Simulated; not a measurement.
# BaSnAg2S4, PBE: a self-consistent calculation at fixed positions

Program: an electronic-structure code (development build), plane waves with its own PAW datasets. The cell is strained, with displaced atoms. It was generated, and needn't be a real material.

## Input

Lengths are in Å, energies in eV and positions fractional. Keys for the starting density, mixing and convergence are left out.

```yaml
crystal:
  lattice:
    - [-3.678911, 4.001763, 3.423503]
    - [3.561854, -4.022933, 3.326855]
    - [3.576648, 3.933142, -3.448575]
  atoms:
    - { symbol: Ba, position: [0.017618, 0.971342, 0.986265] }
    - { symbol: Sn, position: [0.493478, 0.989074, 0.492076] }
    - { symbol: Ag, position: [0.200083, 0.503366, 0.693549] }
    - { symbol: Ag, position: [0.791531, 0.533178, 0.317681] }
    - { symbol: S, position: [0.556918, 0.399472, 0.530607] }
    - { symbol: S, position: [0.873658, 0.974642, 0.477711] }
    - { symbol: S, position: [0.472377, 0.006384, 0.84677] }
    - { symbol: S, position: [0.15352, 0.629377, 0.148302] }
kpoints:
  mp_grid: { grid: [4, 4, 4], shift: [0.5, 0.5, 0.5] }
magnetization:
  spin_polarized: false
scf:
  occupations: { method: fermi_dirac }
  lower_state_search: "off"
hamiltonian:
  pseudopotentials: { kind: paw }
  xc: pbe
basis:
  ecutwfc: 420
```

## Result

- Free energy: -30767.8548 eV per cell, -3845.9818 eV per atom (its zero depends on the PAW datasets)
- Energy extrapolated to zero smearing: -30767.8545 eV per cell
- Valence electrons: 86
- k-points at the start of the run: 32
- Spin: not polarised

Electrons near each atom are the smooth valence density's integral over a sphere (radii in Å: Ba 1.40, Sn 1.40, Ag 1.40, S 1.32). The spheres may overlap, only waves up to 11 Å⁻¹ are summed, and the values aren't ionic charges.

| Atom | Electrons |
|---|---|
| Ba 1 | 7.36 |
| Sn 2 | 12.74 |
| Ag 3 | 17.97 |
| Ag 4 | 18.17 |
| S 5 | 5.49 |
| S 6 | 5.42 |
| S 7 | 5.47 |
| S 8 | 5.56 |

Long-wave Fourier components of the smooth valence density, as the integral over the cell of the density times exp(-iG·r), in electrons:

| h k l | d, Å | Re | Im |
|---|---|---|---|
| 1 -1 0 | 5.373 | -14.0 | -3.95 |
| 0 0 1 | 5.238 | -20.8 | 0.80 |
| 0 1 -1 | 5.157 | 1.30 | -1.47 |
| 1 0 0 | 5.122 | 1.62 | -0.65 |
| 1 0 -1 | 4.989 | -12.6 | -3.78 |
| 0 1 0 | 4.820 | -12.5 | 6.65 |
| 1 -1 1 | 3.966 | -17.1 | -2.71 |
| 1 -1 -1 | 3.567 | 30.2 | 3.21 |
| 1 1 -1 | 3.374 | 31.0 | 0.03 |
| 2 -1 0 | 3.124 | 35.6 | 11.8 |
| 1 -2 1 | 3.097 | 32.6 | -4.49 |
| 0 1 -2 | 3.086 | 30.5 | -8.85 |
| 1 0 1 | 3.030 | 30.1 | -8.11 |
| 2 -1 -1 | 2.987 | -2.89 | -6.87 |

This state isn't known to be the ground state.
